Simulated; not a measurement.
# N2OC4H10, r2SCAN: a self-consistent calculation at fixed positions

Program: an electronic-structure code (development build), plane waves with its own PAW datasets. The system is an isolated atom, molecule or cluster in a periodic box.

## Input

Lengths are in Å, energies in eV and positions fractional. Keys for the starting density, mixing and convergence are left out.

```yaml
crystal:
  lattice:
    - [13.980052, 0.0, 0.0]
    - [0.0, 13.772044, 0.0]
    - [0.0, 0.0, 12.236461]
  atoms:
    - { symbol: "N", position: [0.469120487, 0.533975906, 0.40664877] }
    - { symbol: O, position: [0.474174092, 0.435464199, 0.410952197] }
    - { symbol: C, position: [0.5622205, 0.414920919, 0.432682813] }
    - { symbol: C, position: [0.599315476, 0.423457063, 0.540792787] }
    - { symbol: C, position: [0.631339782, 0.533216941, 0.558121074] }
    - { symbol: C, position: [0.414921017, 0.584153222, 0.465616715] }
    - { symbol: "N", position: [0.343561675, 0.544938645, 0.548188317] }
    - { symbol: H, position: [0.606968065, 0.451501212, 0.372568482] }
    - { symbol: H, position: [0.573216219, 0.331027108, 0.418262727] }
    - { symbol: H, position: [0.541476321, 0.417079038, 0.605031274] }
    - { symbol: H, position: [0.64647347, 0.380968266, 0.561664209] }
    - { symbol: H, position: [0.670216111, 0.548928072, 0.487377671] }
    - { symbol: H, position: [0.571462321, 0.58568231, 0.564847789] }
    - { symbol: H, position: [0.673898207, 0.540760049, 0.627431518] }
    - { symbol: H, position: [0.413344619, 0.668972892, 0.452132498] }
    - { symbol: H, position: [0.326101793, 0.593438158, 0.60165794] }
    - { symbol: H, position: [0.396100158, 0.498600823, 0.598040217] }
kpoints:
  mp_grid: { grid: [1, 1, 1], shift: [0.0, 0.0, 0.0] }
magnetization:
  spin_polarized: false
scf:
  occupations: { method: fermi_dirac }
  lower_state_search: "off"
hamiltonian:
  pseudopotentials: { kind: paw }
  xc: r2scan
basis:
  ecutwfc: 500
```

## Result

- Free energy: -2500.6659 eV per cell, -147.0980 eV per atom (its zero depends on the PAW datasets)
- Energy extrapolated to zero smearing: -2500.6659 eV per cell
- Valence electrons: 42
- k-points at the start of the run: 1
- Spin: not polarised

Electrons near each atom are the smooth valence density's integral over a sphere (radii in Å: N 1.02, O 0.95, C 1.06, H 0.66). The spheres may overlap, only waves up to 11 Å⁻¹ are summed, and the values aren't ionic charges.

| Atom | Electrons |
|---|---|
| N 1 | 5.64 |
| O 2 | 6.18 |
| C 3 | 5.29 |
| C 4 | 4.92 |
| C 5 | 4.66 |
| C 6 | 4.76 |
| N 7 | 5.31 |
| H 8 | 0.90 |
| H 9 | 0.80 |
| H 10 | 0.84 |
| H 11 | 1.14 |
| H 12 | 0.95 |
| H 13 | 0.86 |
| H 14 | 0.95 |
| H 15 | 0.77 |
| H 16 | 1.07 |
| H 17 | 0.76 |

Long-wave Fourier components of the smooth valence density, as its integral over the cell times exp(-iG·r), in electrons:

| h k l | d, Å | Re | Im |
|---|---|---|---|
| 1 0 0 | 13.980 | -33.2 | 0.91 |
| 0 1 0 | 13.772 | -36.9 | -0.89 |
| 0 0 1 | 12.236 | -36.6 | -2.98 |
| 1 1 0 | 9.811 | 33.4 | 1.15 |
| 1 -1 0 | 9.811 | 24.7 | -2.42 |
| 1 0 1 | 9.208 | 27.6 | 3.89 |
| 1 0 -1 | 9.208 | 29.8 | -5.17 |
| 0 1 1 | 9.147 | 30.4 | 2.92 |
| 0 1 -1 | 9.147 | 33.8 | -1.85 |
| 1 1 1 | 7.654 | -26.7 | -4.95 |
| 1 1 -1 | 7.654 | -31.4 | 3.08 |
| 1 -1 1 | 7.654 | -21.5 | -1.93 |
| 1 -1 -1 | 7.654 | -20.9 | 5.47 |
| 2 0 0 | 6.990 | 14.0 | -1.53 |

This state isn't known to be the ground state.
